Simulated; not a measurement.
# Br4Se4, r2SCAN: a self-consistent calculation at fixed positions

Program: an electronic-structure code (development build), plane waves with its own PAW datasets. The cell is a slab in vacuum. It was generated, and needn't be a real material.

## Input

Lengths are in Å, energies in eV and positions fractional. Keys for the starting density, mixing and convergence are left out.

```yaml
crystal:
  lattice:
    - [4.312421, 0.0, 0.0]
    - [0.308371, -14.03004, 0.0]
    - [0.0, 0.0, 20.75313102]
  atoms:
    - { symbol: Br, position: [0.881698, 0.831606, 0.40957675] }
    - { symbol: Br, position: [0.879352, 0.160576, 0.58511804] }
    - { symbol: Br, position: [0.31223, 0.668593, 0.520558] }
    - { symbol: Br, position: [0.449776, 0.329385, 0.48563286] }
    - { symbol: Se, position: [0.093729, 0.945057, 0.48527324] }
    - { symbol: Se, position: [0.380762, 0.059608, 0.43081101] }
    - { symbol: Se, position: [0.452589, 0.542715, 0.59042325] }
    - { symbol: Se, position: [0.80153, 0.436917, 0.53042158] }
kpoints:
  mp_grid: { grid: [4, 2, 1], shift: [0.5, 0.0, 0.0] }
magnetization:
  spin_polarized: false
scf:
  occupations: { method: gaussian, width: 0.0221 }
  lower_state_search: "off"
hamiltonian:
  pseudopotentials: { kind: paw }
  xc: r2scan
efield:
  axis: 3
  dipole_correction: true
basis:
  ecutwfc: 500
```

## Result

- Free energy: -33081.8539 eV per cell, -4135.2317 eV per atom (its zero depends on the PAW datasets)
- Energy extrapolated to zero smearing: -33081.8498 eV per cell
- Valence electrons: 92
- k-points at the start of the run: 4
- Spin: not polarised

Electrons near each atom are the smooth valence density's integral over a sphere (radii in Å: Br 1.40, Se 1.40). The spheres may overlap, only waves up to 11 Å⁻¹ are summed, and the values aren't ionic charges.

| Atom | Electrons |
|---|---|
| Br 1 | 5.98 |
| Br 2 | 5.83 |
| Br 3 | 6.02 |
| Br 4 | 6.01 |
| Se 5 | 14.75 |
| Se 6 | 14.74 |
| Se 7 | 14.86 |
| Se 8 | 14.82 |

Long-wave Fourier components of the smooth valence density, as its integral over the cell times exp(-iG·r), in electrons:

| h k l | d, Å | Re | Im |
|---|---|---|---|
| 0 0 1 | 20.753 | -84.4 | 3.51 |
| 0 1 0 | 14.030 | 0.22 | -2.31 |
| 0 1 1 | 11.623 | 1.40 | -15.7 |
| 0 1 -1 | 11.623 | -2.22 | 20.6 |
| 0 0 2 | 10.377 | 64.2 | -5.48 |
| 0 1 2 | 8.343 | -1.74 | 28.9 |
| 0 1 -2 | 8.343 | 3.52 | -34.2 |
| 0 2 0 | 7.015 | 32.9 | 1.70 |
| 0 0 3 | 6.918 | -38.3 | 5.11 |
| 0 2 1 | 6.646 | -25.1 | -0.30 |
| 0 2 -1 | 6.646 | -35.6 | -6.72 |
| 0 1 3 | 6.205 | 0.69 | -34.8 |
| 0 1 -3 | 6.205 | -3.60 | 39.9 |
| 0 2 2 | 5.812 | 15.7 | 3.41 |

This state isn't known to be the ground state.
